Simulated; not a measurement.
# Y2O4Ru2, PBE +U with spin-orbit coupling: a self-consistent calculation at fixed positions

Program: an electronic-structure code (development build), plane waves with its own PAW datasets. The cell is a known structure type with other elements put in, at an estimated volume. It was generated, and needn't be a real material.

## Input

Lengths are in Å, energies in eV and positions fractional. Keys for the starting density, mixing and convergence are left out.

```yaml
crystal:
  lattice:
    - [1.7785, 3.080448, 0.0]
    - [-1.7785, 3.080448, 0.0]
    - [0.0, 0.0, 11.461969]
  atoms:
    - { symbol: "Y", position: [0.0, 0.0, 0.0] }
    - { symbol: "Y", position: [0.0, 0.0, 0.5] }
    - { symbol: O, position: [0.3333, 0.3334, 0.0905] }
    - { symbol: O, position: [0.6666, 0.6667, 0.5905] }
    - { symbol: O, position: [0.3333, 0.3334, 0.4095] }
    - { symbol: O, position: [0.6667, 0.6667, 0.9095] }
    - { symbol: Ru, position: [0.3333, 0.3334, 0.25], spin: 2, spin_axis: [0.0, 0.0, 1.0] }
    - { symbol: Ru, position: [0.6666, 0.6667, 0.75], spin: -2, spin_axis: [0.0, 0.0, 1.0] }
kpoints:
  mp_grid: { grid: [6, 6, 2], shift: [0.0, 0.0, 0.0] }
magnetization:
  noncollinear: true
  spin_orbit: true
scf:
  occupations: { method: fermi_dirac, width: 0.0278 }
hamiltonian:
  pseudopotentials: { kind: paw_fr }
  xc: pbe
  hubbard:
    projectors: all-electron-ortho-atomic
    sites: [{ species: Ru, l: d, u_eff: 3.77 }]
basis:
  ecutwfc: 420
```

## Result

- Free energy: -21728.9340 eV per cell, -2716.1168 eV per atom (its zero depends on the PAW datasets)
- Energy extrapolated to zero smearing: -21728.9313 eV per cell
- Valence electrons: 78
- k-points at the start of the run: 72
- Spin: spinor wavefunctions
- Total spin moment of the cell: about (0.0, 0.0, 0.0) μB

Electrons near each atom are the smooth valence density's integral over a sphere (radii in Å: Y 1.40, O 0.95, Ru 1.40). The spheres may overlap, only waves up to 11 Å⁻¹ are summed, and the values aren't ionic charges. The spin moments are the program's own, under a smooth weight round each atom that overlaps its neighbours', so an atom can show some of a neighbour's spin and they needn't add up to the total.

| Atom | Electrons | Spin moment (x, y, z), μB |
|---|---|---|
| Y 1 | 8.99 | 0.00, 0.00, 0.00 |
| Y 2 | 8.99 | 0.00, 0.00, 0.00 |
| O 3 | 5.84 | 0.28, 0.00, 0.00 |
| O 4 | 5.84 | -0.28, 0.00, 0.00 |
| O 5 | 5.84 | 0.28, 0.00, 0.00 |
| O 6 | 5.84 | -0.28, 0.00, 0.00 |
| Ru 7 | 15.51 | 1.42, 0.00, 0.00 |
| Ru 8 | 15.51 | -1.42, 0.00, 0.00 |

Eigenvalues of the Hubbard occupation matrices (spin and orbital together):

- Ru 7 4d: 0.14 0.14 0.43 0.47 0.94 0.94 0.96 0.97 0.98 0.98
- Ru 8 4d: 0.14 0.14 0.43 0.47 0.94 0.94 0.96 0.97 0.98 0.98

Long-wave Fourier components of the smooth valence density, as its integral over the cell times exp(-iG·r), in electrons:

| h k l | d, Å | Re | Im |
|---|---|---|---|
| 0 0 2 | 5.731 | -1.16 | 0.00 |
| 0 1 0 | 3.080 | -8.10 | 0.01 |
| 1 0 0 | 3.080 | -8.10 | 0.00 |
| 1 1 0 | 3.080 | -8.09 | 0.00 |
| 0 1 1 | 2.975 | -24.7 | 0.01 |
| 0 1 -1 | 2.975 | 24.7 | -0.01 |
| 1 0 1 | 2.975 | -24.7 | -0.01 |
| 1 0 -1 | 2.975 | 24.7 | 0.01 |
| 1 1 1 | 2.975 | 24.7 | 0.00 |
| 1 1 -1 | 2.975 | -24.7 | 0.00 |
| 0 0 4 | 2.865 | 17.9 | 0.00 |
| 0 1 2 | 2.713 | 14.4 | 0.00 |
| 0 1 -2 | 2.713 | 14.4 | 0.00 |
| 1 0 2 | 2.713 | 14.4 | 0.00 |

This state isn't known to be the ground state.
